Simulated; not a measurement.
# Rh2S4, r2SCAN: a self-consistent calculation at fixed positions

Program: an electronic-structure code (development build), plane waves with its own PAW datasets. The cell is disordered. It was generated, and needn't be a real material.

## Input

Lengths are in Å, energies in eV and positions fractional. Keys for the starting density, mixing and convergence are left out.

```yaml
crystal:
  lattice:
    - [4.370888, -1.20879, -0.301251]
    - [0.274563, 4.577745, -0.474683]
    - [-1.061614, -0.143929, 4.604787]
  atoms:
    - { symbol: Rh, position: [0.682514, 0.350566, 0.40702] }
    - { symbol: Rh, position: [0.29539, 0.686955, 0.529534] }
    - { symbol: S, position: [0.906278, 0.152347, 0.8668] }
    - { symbol: S, position: [0.411014, 0.209217, 0.847792] }
    - { symbol: S, position: [0.784032, 0.669166, 0.993802] }
    - { symbol: S, position: [0.110677, 0.113594, 0.348121] }
kpoints:
  mp_grid: { grid: [4, 4, 4], shift: [0.5, 0.0, 0.0] }
magnetization:
  spin_polarized: false
scf:
  occupations: { method: methfessel_paxton, width: 0.2435 }
  lower_state_search: "off"
hamiltonian:
  pseudopotentials: { kind: paw }
  xc: r2scan
basis:
  ecutwfc: 500
```

## Result

- Free energy: -16448.5459 eV per cell, -2741.4243 eV per atom (its zero depends on the PAW datasets)
- Energy extrapolated to zero smearing: -16448.5445 eV per cell
- Valence electrons: 58
- k-points at the start of the run: 32
- Spin: not polarised

Electrons near each atom are the smooth valence density's integral over a sphere (radii in Å: Rh 1.40, S 1.32). The spheres may overlap, only waves up to 11 Å⁻¹ are summed, and the values aren't ionic charges.

| Atom | Electrons |
|---|---|
| Rh 1 | 16.29 |
| Rh 2 | 16.19 |
| S 3 | 5.59 |
| S 4 | 5.64 |
| S 5 | 5.39 |
| S 6 | 5.65 |

Long-wave Fourier components of the smooth valence density, as its integral over the cell times exp(-iG·r), in electrons:

| h k l | d, Å | Re | Im |
|---|---|---|---|
| 0 0 1 | 4.447 | -18.0 | -1.88 |
| 0 1 0 | 4.416 | -8.85 | -4.59 |
| 1 0 0 | 4.233 | -5.49 | 0.78 |
| 1 0 -1 | 3.692 | 0.49 | 7.12 |
| 1 -1 0 | 3.531 | -8.71 | -4.76 |
| 0 1 -1 | 3.526 | 14.0 | -5.37 |
| 1 -1 -1 | 2.896 | 19.0 | -0.28 |
| 0 1 1 | 2.848 | 3.59 | 0.56 |
| 1 1 -1 | 2.772 | -16.1 | 5.24 |
| 1 1 0 | 2.732 | 18.2 | -2.96 |
| 1 0 1 | 2.679 | 11.1 | 4.99 |
| 1 -1 1 | 2.650 | 6.39 | 0.10 |
| 1 0 -2 | 2.282 | 5.77 | -1.38 |
| 0 0 2 | 2.224 | 10.6 | 8.03 |

This state isn't known to be the ground state.
